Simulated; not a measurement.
# Sn2Mn2Ni4, PBE +U with spin-orbit coupling: a self-consistent calculation at fixed positions

Program: an electronic-structure code (development build), plane waves with its own PAW datasets. The cell matches entry 1539158 of the Crystallography Open Database, at 1.011 times its volume per atom.

## Input

Lengths are in Å, energies in eV and positions fractional. Keys for the starting density, mixing and convergence are left out.

```yaml
crystal:
  lattice:
    - [3.03719519, 6.07439038, 3.03719519]
    - [3.03719519, 0.0, 3.03719519]
    - [-3.03719519, 0.0, 3.03719519]
  atoms:
    - { symbol: Sn, position: [0.0, 0.5, 0.5] }
    - { symbol: Sn, position: [0.5, 0.5, 0.0] }
    - { symbol: Mn, position: [0.0, 0.0, 0.0], spin: 4.5, spin_axis: [0.40825, 0.8165, 0.40825] }
    - { symbol: Mn, position: [0.5, 0.0, 0.5], spin: 4.5, spin_axis: [0.40825, 0.8165, 0.40825] }
    - { symbol: Ni, position: [0.25, 0.25, 0.0], spin: 2, spin_axis: [0.40825, 0.8165, 0.40825] }
    - { symbol: Ni, position: [0.75, 0.25, 0.5], spin: 2, spin_axis: [0.40825, 0.8165, 0.40825] }
    - { symbol: Ni, position: [0.25, 0.75, 0.5], spin: 2, spin_axis: [0.40825, 0.8165, 0.40825] }
    - { symbol: Ni, position: [0.75, 0.75, 0.0], spin: 2, spin_axis: [0.40825, 0.8165, 0.40825] }
kpoints:
  mp_grid: { grid: [3, 5, 4], shift: [0.0, 0.0, 0.0] }
magnetization:
  noncollinear: true
  spin_orbit: true
scf:
  occupations: { method: fermi_dirac }
hamiltonian:
  pseudopotentials: { kind: paw_fr }
  xc: pbe
  hubbard:
    projectors: all-electron-ortho-atomic
    sites:
      - { species: Mn, l: d, u: 2.01, j: 0.64 }
      - { species: Ni, l: d, u: 6.74, j: 0.91 }
basis:
  ecutwfc: 420
```

## Result

- Free energy: -43201.4332 eV per cell, -5400.1792 eV per atom (its zero depends on the PAW datasets)
- Energy extrapolated to zero smearing: -43201.3880 eV per cell
- Valence electrons: 130
- k-points at the start of the run: 60 (the crystal's symmetry wasn't imposed)
- Spin: spinor wavefunctions
- Total spin moment of the cell: about (2.7, 7.8, 2.7) μB

Electrons near each atom are the smooth valence density's integral over a sphere (radii in Å: Sn 1.40, Mn 1.40, Ni 1.38). The spheres may overlap, only waves up to 11 Å⁻¹ are summed, and the values aren't ionic charges. The spin moments are the program's own, under a smooth weight round each atom that overlaps its neighbours', so an atom can show some of a neighbour's spin and they needn't add up to the total.

| Atom | Electrons | Spin moment (x, y, z), μB |
|---|---|---|
| Sn 1 | 12.59 | -0.01, -0.03, -0.01 |
| Sn 2 | 12.59 | -0.01, -0.03, -0.01 |
| Mn 3 | 14.35 | 1.18, 3.29, 1.09 |
| Mn 4 | 14.35 | 1.09, 3.29, 1.18 |
| Ni 5 | 17.89 | 0.07, 0.18, 0.06 |
| Ni 6 | 17.89 | 0.06, 0.18, 0.07 |
| Ni 7 | 17.67 | 0.06, 0.20, 0.07 |
| Ni 8 | 17.67 | 0.07, 0.20, 0.06 |

Eigenvalues of the Hubbard occupation matrices (spin and orbital together):

- Mn 3 3d: 0.10 0.11 0.18 0.19 0.20 0.96 0.96 0.97 0.97 0.97
- Mn 4 3d: 0.10 0.11 0.18 0.19 0.20 0.96 0.96 0.97 0.97 0.97
- Ni 5 3d: 0.89 0.89 0.90 0.91 0.91 0.92 0.92 0.92 0.96 0.96
- Ni 6 3d: 0.89 0.89 0.90 0.91 0.91 0.92 0.92 0.92 0.96 0.96
- Ni 7 3d: 0.09 0.95 0.95 0.96 0.96 0.96 0.96 0.98 0.98 0.99
- Ni 8 3d: 0.09 0.95 0.95 0.96 0.96 0.96 0.96 0.98 0.98 0.99

Long-wave Fourier components of the smooth valence density, as its integral over the cell times exp(-iG·r), in electrons:

| h k l | d, Å | Re | Im |
|---|---|---|---|
| 1 0 -1 | 3.507 | 4.13 | -0.29 |
| 0 1 0 | 3.507 | 4.13 | -0.29 |
| 1 0 1 | 3.507 | 4.13 | -0.29 |
| 2 1 0 | 3.507 | 4.12 | 0.28 |
| 1 1 1 | 3.037 | -17.7 | 0.00 |
| 1 1 -1 | 3.037 | -17.7 | 0.00 |
| 2 0 0 | 3.037 | -17.7 | 0.00 |
| 0 0 2 | 2.148 | 72.0 | 0.00 |
| 1 -1 1 | 2.148 | 72.0 | 0.00 |
| 1 -1 -1 | 2.148 | 72.0 | 0.00 |
| 2 2 0 | 2.148 | 72.0 | 0.00 |
| 3 1 1 | 2.148 | 72.0 | 0.00 |
| 3 1 -1 | 2.148 | 72.0 | 0.00 |
| 0 1 2 | 1.831 | 4.50 | -0.08 |

This state isn't known to be the ground state.
